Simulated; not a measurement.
# Sc3SnSi, BLYP with spin-orbit coupling: a self-consistent calculation at fixed positions

Program: an electronic-structure code (development build), plane waves with its own PAW datasets. The cell is a known structure type with other elements put in, at an estimated volume. It was generated, and needn't be a real material.

## Input

Lengths are in Å, energies in eV and positions fractional. Keys for the starting density, mixing and convergence are left out.

```yaml
crystal:
  lattice:
    - [4.71307, 0.0, 0.0]
    - [0.0, 4.71307, 0.0]
    - [0.0, 0.0, 4.71307]
  atoms:
    - { symbol: Sc, position: [0.0, 0.5, 0.5] }
    - { symbol: Sc, position: [0.5, 0.0, 0.5] }
    - { symbol: Sc, position: [0.5, 0.5, 0.0] }
    - { symbol: Sn, position: [0.0, 0.0, 0.0] }
    - { symbol: Si, position: [0.5, 0.5, 0.5] }
kpoints:
  mp_grid: { grid: [4, 4, 4], shift: [0.0, 0.0, 0.0] }
magnetization:
  noncollinear: true
  spin_orbit: true
scf:
  occupations: { method: gaussian, width: 0.2402 }
hamiltonian:
  pseudopotentials: { kind: paw_fr }
  xc: blyp
basis:
  ecutwfc: 420
```

## Result

- Free energy: -13108.8422 eV per cell, -2621.7684 eV per atom (its zero depends on the PAW datasets)
- Energy extrapolated to zero smearing: -13108.8177 eV per cell
- Valence electrons: 51
- k-points at the start of the run: 10
- Spin: spinor wavefunctions, with every site's spin moment under 0.01 μB

Electrons near each atom are the smooth valence density's integral over a sphere (radii in Å: Sc 1.40, Sn 1.40, Si 1.40). The spheres may overlap, only waves up to 11 Å⁻¹ are summed, and the values aren't ionic charges.

| Atom | Electrons |
|---|---|
| Sc 1 | 9.81 |
| Sc 2 | 9.81 |
| Sc 3 | 9.81 |
| Sn 4 | 12.31 |
| Si 5 | 4.31 |

Long-wave Fourier components of the smooth valence density, as its integral over the cell times exp(-iG·r), in electrons:

| h k l | d, Å | Re | Im |
|---|---|---|---|
| 0 0 1 | 4.713 | -0.15 | 0.00 |
| 0 1 0 | 4.713 | -0.15 | 0.00 |
| 1 0 0 | 4.713 | -0.15 | 0.00 |
| 0 1 1 | 3.333 | 3.72 | 0.00 |
| 0 1 -1 | 3.333 | 3.72 | 0.00 |
| 1 0 1 | 3.333 | 3.72 | 0.00 |
| 1 0 -1 | 3.333 | 3.72 | 0.00 |
| 1 1 0 | 3.333 | 3.72 | 0.00 |
| 1 -1 0 | 3.333 | 3.72 | 0.00 |
| 1 1 1 | 2.721 | 24.0 | 0.00 |
| 1 1 -1 | 2.721 | 24.0 | 0.00 |
| 1 -1 1 | 2.721 | 24.0 | 0.00 |
| 1 -1 -1 | 2.721 | 24.0 | 0.00 |
| 0 0 2 | 2.357 | 21.8 | 0.00 |

This state isn't known to be the ground state.
